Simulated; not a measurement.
# CdRb3, r2SCAN with spin-orbit coupling: a self-consistent calculation at fixed positions

Program: an electronic-structure code (development build), plane waves with its own PAW datasets. The cell is a known structure type with other elements put in, at an estimated volume. It was generated, and needn't be a real material.

## Input

Lengths are in Å, energies in eV and positions fractional. Keys for the starting density, mixing and convergence are left out.

```yaml
crystal:
  lattice:
    - [6.633905, 0.0, 0.0]
    - [0.0, 6.633905, 0.0]
    - [0.0, 0.0, 6.633905]
  atoms:
    - { symbol: Cd, position: [0.0, 0.0, 0.0] }
    - { symbol: Rb, position: [0.5, 0.0, 0.5] }
    - { symbol: Rb, position: [0.0, 0.5, 0.5] }
    - { symbol: Rb, position: [0.5, 0.5, 0.0] }
kpoints:
  mp_grid: { grid: [3, 3, 3], shift: [0.5, 0.5, 0.5] }
magnetization:
  noncollinear: true
  spin_orbit: true
scf:
  occupations: { method: gaussian, width: 0.0783 }
hamiltonian:
  pseudopotentials: { kind: paw_fr }
  xc: r2scan
basis:
  ecutwfc: 500
```

## Result

- Free energy: -18081.4217 eV per cell, -4520.3554 eV per atom (its zero depends on the PAW datasets)
- Energy extrapolated to zero smearing: -18081.4083 eV per cell
- Valence electrons: 47
- k-points at the start of the run: 4
- Spin: spinor wavefunctions, with every site's spin moment under 0.01 μB

Electrons near each atom are the smooth valence density's integral over a sphere (radii in Å: Cd 1.40, Rb 1.40). The spheres may overlap, only waves up to 11 Å⁻¹ are summed, and the values aren't ionic charges.

| Atom | Electrons |
|---|---|
| Cd 1 | 18.57 |
| Rb 2 | 7.44 |
| Rb 3 | 7.44 |
| Rb 4 | 7.44 |

Long-wave Fourier components of the smooth valence density, as its integral over the cell times exp(-iG·r), in electrons:

| h k l | d, Å | Re | Im |
|---|---|---|---|
| 0 0 1 | 6.634 | 11.0 | 0.00 |
| 0 1 0 | 6.634 | 11.0 | 0.00 |
| 1 0 0 | 6.634 | 11.0 | 0.00 |
| 0 1 1 | 4.691 | 10.7 | 0.00 |
| 0 1 -1 | 4.691 | 10.7 | 0.00 |
| 1 0 1 | 4.691 | 10.7 | 0.00 |
| 1 0 -1 | 4.691 | 10.7 | 0.00 |
| 1 1 0 | 4.691 | 10.7 | 0.00 |
| 1 -1 0 | 4.691 | 10.7 | 0.00 |
| 1 1 1 | 3.830 | 31.4 | 0.00 |
| 1 1 -1 | 3.830 | 31.4 | 0.00 |
| 1 -1 1 | 3.830 | 31.4 | 0.00 |
| 1 -1 -1 | 3.830 | 31.4 | 0.00 |
| 0 0 2 | 3.317 | 28.4 | 0.00 |

This state isn't known to be the ground state.
